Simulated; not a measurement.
# Al2H6, r2SCAN: a self-consistent calculation at fixed positions

Program: an electronic-structure code (development build), plane waves with its own PAW datasets. The cell is strained, with displaced atoms. It was generated, and needn't be a real material.

## Input

Lengths are in Å, energies in eV and positions fractional. Keys for the starting density, mixing and convergence are left out.

```yaml
crystal:
  lattice:
    - [2.224092, 3.783224, 0.044223]
    - [-2.236364, 3.790309, -0.070117]
    - [0.105203, -2.537731, 3.879335]
  atoms:
    - { symbol: Al, position: [0.999616, 0.011242, 0.011198] }
    - { symbol: Al, position: [0.489169, 0.502442, 0.495968] }
    - { symbol: H, position: [0.87628, 0.636324, 0.747251] }
    - { symbol: H, position: [0.229286, 0.896981, 0.76678] }
    - { symbol: H, position: [0.612772, 0.263776, 0.756583] }
    - { symbol: H, position: [0.105769, 0.398193, 0.257608] }
    - { symbol: H, position: [0.743657, 0.13903, 0.246536] }
    - { symbol: H, position: [0.401031, 0.694708, 0.230945] }
kpoints:
  mp_grid: { grid: [5, 5, 5], shift: [0.0, 0.0, 0.5] }
magnetization:
  spin_polarized: false
scf:
  occupations: { method: fermi_dirac, width: 0.0915 }
  lower_state_search: "off"
hamiltonian:
  pseudopotentials: { kind: paw }
  xc: r2scan
basis:
  ecutwfc: 500
```

## Result

- Free energy: -1176.7493 eV per cell, -147.0937 eV per atom (its zero depends on the PAW datasets)
- Energy extrapolated to zero smearing: -1176.7493 eV per cell
- Valence electrons: 12
- k-points at the start of the run: 63
- Spin: not polarised

Electrons near each atom are the smooth valence density's integral over a sphere (radii in Å: Al 1.40, H 0.66). The spheres may overlap, only waves up to 11 Å⁻¹ are summed, and the values aren't ionic charges.

| Atom | Electrons |
|---|---|
| Al 1 | 2.56 |
| Al 2 | 2.52 |
| H 3 | 0.76 |
| H 4 | 0.78 |
| H 5 | 0.74 |
| H 6 | 0.77 |
| H 7 | 0.79 |
| H 8 | 0.75 |

Long-wave Fourier components of the smooth valence density, as its integral over the cell times exp(-iG·r), in electrons:

| h k l | d, Å | Re | Im |
|---|---|---|---|
| 0 0 1 | 3.867 | 0.19 | -0.07 |
| 1 0 0 | 3.687 | 0.02 | 0.10 |
| 1 1 -1 | 3.607 | 0.18 | 0.03 |
| 0 1 0 | 3.599 | -0.38 | -0.09 |
| 0 1 -1 | 3.278 | 1.97 | -0.38 |
| 1 1 0 | 3.161 | 1.87 | 0.16 |
| 1 0 -1 | 3.140 | 1.40 | -0.17 |
| 1 0 1 | 2.360 | -0.39 | 0.05 |
| 1 1 -2 | 2.310 | -0.67 | -0.12 |
| 0 1 1 | 2.264 | -0.51 | 0.44 |
| 1 -1 0 | 2.228 | -1.40 | -0.05 |
| 1 2 -1 | 2.199 | -1.81 | -0.06 |
| 2 1 -1 | 2.194 | -1.85 | -0.13 |
| 0 1 -2 | 2.030 | 0.20 | -0.02 |

This state isn't known to be the ground state.
